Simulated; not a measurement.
# PdHg2P6Cs2, r2SCAN: a self-consistent calculation at fixed positions

Program: an electronic-structure code (development build), plane waves with its own PAW datasets. The cell is a crystal's, with a point defect. It was generated, and needn't be a real material.

## Input

Lengths are in Å, energies in eV and positions fractional. Keys for the starting density, mixing and convergence are left out.

```yaml
crystal:
  lattice:
    - [0.035741, 7.116341, -0.003524]
    - [7.179045, 0.035741, 0.085869]
    - [3.544574, 3.578619, -5.203387]
  atoms:
    - { symbol: Pd, position: [0.000714, 0.999098, 0.006368] }
    - { symbol: Hg, position: [0.498734, 0.504095, 0.996254] }
    - { symbol: P, position: [0.281744, 0.293746, 0.423161] }
    - { symbol: P, position: [0.711753, 0.716319, 0.573052] }
    - { symbol: Cs, position: [0.75189, 0.251452, 0.498119] }
    - { symbol: Cs, position: [0.247841, 0.754364, 0.502951] }
    - { symbol: P, position: [0.215472, 0.218526, 0.006916] }
    - { symbol: P, position: [0.223167, 0.777481, 0.000552] }
    - { symbol: P, position: [0.78101, 0.778165, 0.997794] }
    - { symbol: P, position: [0.787946, 0.222559, 0.992618] }
    - { symbol: Hg, position: [0.289824, 0.045237, 0.671645] }
kpoints:
  mp_grid: { grid: [3, 3, 4], shift: [0.0, 0.0, 0.0] }
magnetization:
  spin_polarized: false
scf:
  occupations: { method: fermi_dirac }
  lower_state_search: "off"
hamiltonian:
  pseudopotentials: { kind: paw }
  xc: r2scan
basis:
  ecutwfc: 500
```

## Result

- Free energy: -50552.2004 eV per cell, -4595.6546 eV per atom (its zero depends on the PAW datasets)
- Energy extrapolated to zero smearing: -50552.0644 eV per cell
- Valence electrons: 106
- k-points at the start of the run: 19
- Spin: not polarised

Electrons near each atom are the smooth valence density's integral over a sphere (radii in Å: Pd 1.40, Hg 1.40, P 1.39, Cs 1.40). The spheres may overlap, only waves up to 11 Å⁻¹ are summed, and the values aren't ionic charges.

| Atom | Electrons |
|---|---|
| Pd 1 | 18.48 |
| Hg 2 | 18.98 |
| P 3 | 6.20 |
| P 4 | 4.38 |
| Cs 5 | 6.74 |
| Cs 6 | 6.74 |
| P 7 | 4.33 |
| P 8 | 5.29 |
| P 9 | 4.24 |
| P 10 | 4.29 |
| Hg 11 | 20.20 |

Long-wave Fourier components of the smooth valence density, as its integral over the cell times exp(-iG·r), in electrons:

| h k l | d, Å | Re | Im |
|---|---|---|---|
| 0 1 0 | 5.990 | 16.2 | -4.27 |
| 1 0 1 | 5.892 | 16.1 | 2.82 |
| 1 0 0 | 5.885 | -4.24 | -17.1 |
| 0 1 1 | 5.858 | -4.48 | 16.6 |
| 0 0 1 | 5.243 | 19.9 | 14.6 |
| 1 1 1 | 5.079 | 44.2 | -1.08 |
| 1 -1 0 | 5.028 | 28.1 | -15.8 |
| 1 1 0 | 3.678 | 24.5 | -12.9 |
| 1 -1 1 | 3.662 | 44.0 | 7.16 |
| 1 1 2 | 3.619 | 25.2 | 12.0 |
| 1 -1 -1 | 3.598 | 18.6 | 7.10 |
| 0 2 1 | 3.589 | 32.2 | 12.7 |
| 2 0 1 | 3.558 | 30.9 | -13.8 |
| 0 1 -1 | 3.173 | -5.95 | -8.08 |

This state isn't known to be the ground state.
